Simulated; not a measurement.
# Ta2Zn6, PBE: a self-consistent calculation at fixed positions

Program: an electronic-structure code (development build), plane waves with its own PAW datasets. The cell is a known structure type with other elements put in, then strained and with its atoms displaced. It was generated, and needn't be a real material.

## Input

Lengths are in Å, energies in eV and positions fractional. Keys for the starting density, mixing and convergence are left out.

```yaml
crystal:
  lattice:
    - [-0.096372, 3.889306, 0.033156]
    - [3.711123, -0.096372, -0.02596]
    - [1.860932, 1.828066, -7.733633]
  atoms:
    - { symbol: Ta, position: [0.141438, 0.114375, 0.747659] }
    - { symbol: Ta, position: [0.899112, 0.936343, 0.20165] }
    - { symbol: Zn, position: [0.459305, 0.998231, 0.995773] }
    - { symbol: Zn, position: [0.986342, 0.530954, 0.005676] }
    - { symbol: Zn, position: [0.753067, 0.256652, 0.486117] }
    - { symbol: Zn, position: [0.231402, 0.713294, 0.50464] }
    - { symbol: Zn, position: [0.606151, 0.645844, 0.75098] }
    - { symbol: Zn, position: [0.394222, 0.358929, 0.245365] }
kpoints:
  mp_grid: { grid: [5, 5, 3], shift: [0.5, 0.0, 0.5] }
magnetization:
  spin_polarized: false
scf:
  occupations: { method: fermi_dirac }
  lower_state_search: "off"
hamiltonian:
  pseudopotentials: { kind: paw }
  xc: pbe
basis:
  ecutwfc: 420
```

## Result

- Free energy: -39776.0402 eV per cell, -4972.0050 eV per atom (its zero depends on the PAW datasets)
- Energy extrapolated to zero smearing: -39775.9485 eV per cell
- Valence electrons: 98
- k-points at the start of the run: 38
- Spin: not polarised

Electrons near each atom are the smooth valence density's integral over a sphere (radii in Å: Ta 1.40, Zn 1.40). The spheres may overlap, only waves up to 11 Å⁻¹ are summed, and the values aren't ionic charges.

| Atom | Electrons |
|---|---|
| Ta 1 | 11.35 |
| Ta 2 | 11.47 |
| Zn 3 | 11.96 |
| Zn 4 | 12.07 |
| Zn 5 | 11.57 |
| Zn 6 | 11.61 |
| Zn 7 | 11.76 |
| Zn 8 | 11.76 |

Long-wave Fourier components of the smooth valence density, as its integral over the cell times exp(-iG·r), in electrons:

| h k l | d, Å | Re | Im |
|---|---|---|---|
| 0 0 1 | 7.736 | 3.76 | -0.22 |
| 0 0 2 | 3.868 | 3.47 | -4.65 |
| 1 0 0 | 3.783 | -1.34 | -3.05 |
| 1 0 1 | 3.753 | 1.30 | -1.90 |
| 0 1 1 | 3.616 | -2.73 | 2.69 |
| 0 1 0 | 3.595 | -0.50 | -0.34 |
| 1 0 -1 | 3.128 | 0.82 | 1.19 |
| 1 0 2 | 3.078 | 6.16 | -3.59 |
| 0 1 2 | 3.029 | 1.38 | 1.42 |
| 0 1 -1 | 2.991 | 11.5 | 2.76 |
| 1 -1 0 | 2.752 | -4.44 | -2.87 |
| 1 1 1 | 2.617 | -4.06 | -5.25 |
| 1 -1 -1 | 2.611 | 3.84 | -5.19 |
| 0 0 3 | 2.579 | -4.66 | -3.66 |

This state isn't known to be the ground state.
